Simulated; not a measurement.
# Cd2Sn2Li4Se8, a composed functional: a self-consistent calculation at fixed positions

Program: an electronic-structure code (development build), plane waves with its own PAW datasets. The cell is a known structure type with other elements put in, at an estimated volume. It was generated, and needn't be a real material.

## Input

Lengths are in Å, energies in eV and positions fractional. Keys for the starting density, mixing and convergence are left out.

```yaml
crystal:
  lattice:
    - [8.265025, 0.0, 0.0]
    - [0.0, 7.316898, 0.0]
    - [0.0, 0.0, 6.803098]
  atoms:
    - { symbol: Cd, position: [0.0, 0.85255, 0.37172] }
    - { symbol: Cd, position: [0.5, 0.14745, 0.87172] }
    - { symbol: Sn, position: [0.5, 0.82613, 0.37507] }
    - { symbol: Sn, position: [0.0, 0.17387, 0.87507] }
    - { symbol: Li, position: [0.7546, 0.6689, 0.877] }
    - { symbol: Li, position: [0.7454, 0.3311, 0.377] }
    - { symbol: Li, position: [0.2454, 0.6689, 0.877] }
    - { symbol: Li, position: [0.2546, 0.3311, 0.377] }
    - { symbol: Se, position: [0.0, 0.86589, 0.77174] }
    - { symbol: Se, position: [0.5, 0.13411, 0.27174] }
    - { symbol: Se, position: [0.72929, 0.66872, 0.25376] }
    - { symbol: Se, position: [0.77071, 0.33128, 0.75376] }
    - { symbol: Se, position: [0.27071, 0.66872, 0.25376] }
    - { symbol: Se, position: [0.22929, 0.33128, 0.75376] }
    - { symbol: Se, position: [0.5, 0.80719, 0.72108] }
    - { symbol: Se, position: [0.0, 0.19281, 0.22108] }
kpoints:
  mp_grid: { grid: [2, 3, 3], shift: [0.0, 0.5, 0.0] }
magnetization:
  spin_polarized: false
scf:
  occupations: { method: fermi_dirac }
  lower_state_search: "off"
hamiltonian:
  pseudopotentials: { kind: paw }
  xc: { exchange: rpw86, correlation: pbe }
basis:
  ecutwfc: 420
```

## Result

- Free energy: -73606.2270 eV per cell, -4600.3892 eV per atom (its zero depends on the PAW datasets)
- Energy extrapolated to zero smearing: -73606.2270 eV per cell
- Valence electrons: 208
- k-points at the start of the run: 8
- Spin: not polarised

Electrons near each atom are the smooth valence density's integral over a sphere (radii in Å: Cd 1.40, Sn 1.40, Li 1.40, Se 1.40). The spheres may overlap, only waves up to 11 Å⁻¹ are summed, and the values aren't ionic charges.

| Atom | Electrons |
|---|---|
| Cd 1 | 18.65 |
| Cd 2 | 18.65 |
| Sn 3 | 12.70 |
| Sn 4 | 12.70 |
| Li 5 | 2.74 |
| Li 6 | 2.74 |
| Li 7 | 2.74 |
| Li 8 | 2.74 |
| Se 9 | 15.18 |
| Se 10 | 15.18 |
| Se 11 | 15.18 |
| Se 12 | 15.18 |
| Se 13 | 15.18 |
| Se 14 | 15.18 |
| Se 15 | 15.20 |
| Se 16 | 15.20 |

Long-wave Fourier components of the smooth valence density, as its integral over the cell times exp(-iG·r), in electrons:

| h k l | d, Å | Re | Im |
|---|---|---|---|
| 0 1 0 | 7.317 | 29.7 | 0.00 |
| 1 1 0 | 5.479 | 0.00 | -3.99 |
| 1 -1 0 | 5.479 | 0.00 | 3.99 |
| 1 0 1 | 5.253 | 1.29 | -1.29 |
| 1 0 -1 | 5.253 | 1.29 | 1.29 |
| 0 1 1 | 4.982 | 29.9 | -29.7 |
| 0 1 -1 | 4.982 | -29.9 | -29.7 |
| 1 1 1 | 4.267 | -2.79 | -2.49 |
| 1 1 -1 | 4.267 | -2.79 | 2.49 |
| 1 -1 1 | 4.267 | -2.79 | -2.49 |
| 1 -1 -1 | 4.267 | -2.79 | 2.49 |
| 2 0 0 | 4.133 | 44.6 | 0.00 |
| 0 2 0 | 3.658 | -70.3 | 0.00 |
| 2 1 0 | 3.598 | 78.0 | 0.00 |

This state isn't known to be the ground state.
